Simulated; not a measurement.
# C2Cl2O4Pb2, PBE: a self-consistent calculation at fixed positions

Program: an electronic-structure code (development build), plane waves with its own PAW datasets. The cell is strained, with displaced atoms. It was generated, and needn't be a real material.

## Input

Lengths are in Å, energies in eV and positions fractional. Keys for the starting density, mixing and convergence are left out.

```yaml
crystal:
  lattice:
    - [2.994641, 2.92606, 0.010288]
    - [3.029442, -2.961274, 0.047475]
    - [0.779893, 0.054329, -9.466081]
  atoms:
    - { symbol: C, position: [0.630404, 0.365586, 0.4936] }
    - { symbol: C, position: [0.377571, 0.629716, 0.499672] }
    - { symbol: Cl, position: [0.27692, 0.271961, 0.886521] }
    - { symbol: Cl, position: [0.726769, 0.720539, 0.119968] }
    - { symbol: O, position: [0.780204, 0.312757, 0.608413] }
    - { symbol: O, position: [0.670224, 0.211686, 0.387694] }
    - { symbol: O, position: [0.214491, 0.674377, 0.390181] }
    - { symbol: O, position: [0.330342, 0.778196, 0.611256] }
    - { symbol: Pb, position: [0.774541, 0.780047, 0.777335] }
    - { symbol: Pb, position: [0.230737, 0.223061, 0.223911] }
kpoints:
  mp_grid: { grid: [4, 4, 2], shift: [0.0, 0.5, 0.5] }
magnetization:
  spin_polarized: false
scf:
  occupations: { method: gaussian, width: 0.0983 }
  lower_state_search: "off"
hamiltonian:
  pseudopotentials: { kind: paw }
  xc: pbe
basis:
  ecutwfc: 420
```

## Result

- Free energy: -28745.3957 eV per cell, -2874.5396 eV per atom (its zero depends on the PAW datasets)
- Energy extrapolated to zero smearing: -28745.3957 eV per cell
- Valence electrons: 74
- k-points at the start of the run: 16
- Spin: not polarised

Electrons near each atom are the smooth valence density's integral over a sphere (radii in Å: C 1.06, Cl 1.28, O 0.95, Pb 1.40). The spheres may overlap, only waves up to 11 Å⁻¹ are summed, and the values aren't ionic charges.

| Atom | Electrons |
|---|---|
| C 1 | 5.62 |
| C 2 | 5.53 |
| Cl 3 | 6.18 |
| Cl 4 | 6.19 |
| O 5 | 5.88 |
| O 6 | 6.01 |
| O 7 | 5.91 |
| O 8 | 5.94 |
| Pb 9 | 11.71 |
| Pb 10 | 11.73 |

Long-wave Fourier components of the smooth valence density, as its integral over the cell times exp(-iG·r), in electrons:

| h k l | d, Å | Re | Im |
|---|---|---|---|
| 0 0 1 | 9.473 | -11.3 | -0.43 |
| 0 0 2 | 4.736 | -8.57 | 0.36 |
| 0 1 0 | 4.232 | -4.16 | -0.24 |
| 1 0 0 | 4.178 | -5.66 | 0.12 |
| 0 1 1 | 3.926 | -7.58 | 0.50 |
| 1 0 1 | 3.910 | -7.09 | 0.02 |
| 0 1 -1 | 3.804 | 16.7 | -0.40 |
| 1 0 -1 | 3.742 | 16.9 | -0.39 |
| 1 0 2 | 3.230 | -2.53 | -0.07 |
| 0 1 2 | 3.224 | -3.05 | -0.24 |
| 0 0 3 | 3.158 | -7.26 | 0.21 |
| 0 1 -2 | 3.091 | -9.04 | -0.37 |
| 1 0 -2 | 3.045 | -8.24 | -0.15 |
| 1 1 0 | 3.004 | -2.65 | 0.86 |

This state isn't known to be the ground state.
